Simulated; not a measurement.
# Cs2Se6Y2Mg2, a composed functional: a self-consistent calculation at fixed positions

Program: an electronic-structure code (development build), plane waves with its own PAW datasets. The cell is a known structure type with other elements put in, then strained and with its atoms displaced. It was generated, and needn't be a real material.

## Input

Lengths are in Å, energies in eV and positions fractional. Keys for the starting density, mixing and convergence are left out.

```yaml
crystal:
  lattice:
    - [4.321822, 0.053647, -0.018119]
    - [2.058469, -7.910192, 0.021997]
    - [0.047819, 0.042923, -10.957472]
  atoms:
    - { symbol: Cs, position: [0.716915, 0.51404, 0.774933] }
    - { symbol: Cs, position: [0.237293, 0.462615, 0.250317] }
    - { symbol: Se, position: [0.323369, 0.257802, 0.942548] }
    - { symbol: Se, position: [0.64174, 0.771379, 0.411793] }
    - { symbol: Se, position: [0.589064, 0.734883, 0.06975] }
    - { symbol: Se, position: [0.375048, 0.239313, 0.566876] }
    - { symbol: "Y", position: [0.966648, 0.002415, 0.002198] }
    - { symbol: "Y", position: [0.007776, 0.004059, 0.496732] }
    - { symbol: Se, position: [0.034445, 0.897065, 0.757441] }
    - { symbol: Se, position: [0.937567, 0.107754, 0.26009] }
    - { symbol: Mg, position: [0.458803, 0.100015, 0.753551] }
    - { symbol: Mg, position: [0.555619, 0.942821, 0.263133] }
kpoints:
  mp_grid: { grid: [4, 3, 2], shift: [0.0, 0.5, 0.5] }
magnetization:
  spin_polarized: false
scf:
  occupations: { method: fermi_dirac, width: 0.0259 }
  lower_state_search: "off"
hamiltonian:
  pseudopotentials: { kind: paw }
  xc: { exchange: r2scan, correlation: pbesol }
basis:
  ecutwfc: 500
```

## Result

- Free energy: -55907.5679 eV per cell, -4658.9640 eV per atom (its zero depends on the PAW datasets)
- Energy extrapolated to zero smearing: -55907.5679 eV per cell
- Valence electrons: 156
- k-points at the start of the run: 12
- Spin: not polarised

Electrons near each atom are the smooth valence density's integral over a sphere (radii in Å: Cs 1.40, Se 1.40, Y 1.40, Mg 1.40). The spheres may overlap, only waves up to 11 Å⁻¹ are summed, and the values aren't ionic charges.

| Atom | Electrons |
|---|---|
| Cs 1 | 6.70 |
| Cs 2 | 6.70 |
| Se 3 | 15.15 |
| Se 4 | 15.27 |
| Se 5 | 15.05 |
| Se 6 | 15.18 |
| Y 7 | 8.63 |
| Y 8 | 8.70 |
| Se 9 | 15.18 |
| Se 10 | 15.31 |
| Mg 11 | 9.19 |
| Mg 12 | 9.50 |

Long-wave Fourier components of the smooth valence density, as its integral over the cell times exp(-iG·r), in electrons:

| h k l | d, Å | Re | Im |
|---|---|---|---|
| 0 0 1 | 10.957 | 1.64 | -3.37 |
| 0 1 0 | 7.935 | 45.1 | -4.06 |
| 0 1 -1 | 6.450 | -19.6 | 2.84 |
| 0 1 1 | 6.403 | 7.05 | -0.11 |
| 0 0 2 | 5.479 | -5.25 | 7.60 |
| 0 1 -2 | 4.525 | -7.39 | -5.66 |
| 0 1 2 | 4.492 | -13.2 | 2.12 |
| 1 0 0 | 4.196 | -11.7 | 0.09 |
| 1 1 0 | 4.143 | -16.6 | 1.72 |
| 0 2 0 | 3.967 | -13.7 | -1.19 |
| 1 0 1 | 3.932 | 19.1 | -1.07 |
| 1 0 -1 | 3.905 | -19.1 | -5.13 |
| 1 1 1 | 3.883 | -14.1 | -3.06 |
| 1 1 -1 | 3.867 | 19.5 | -6.73 |

This state isn't known to be the ground state.
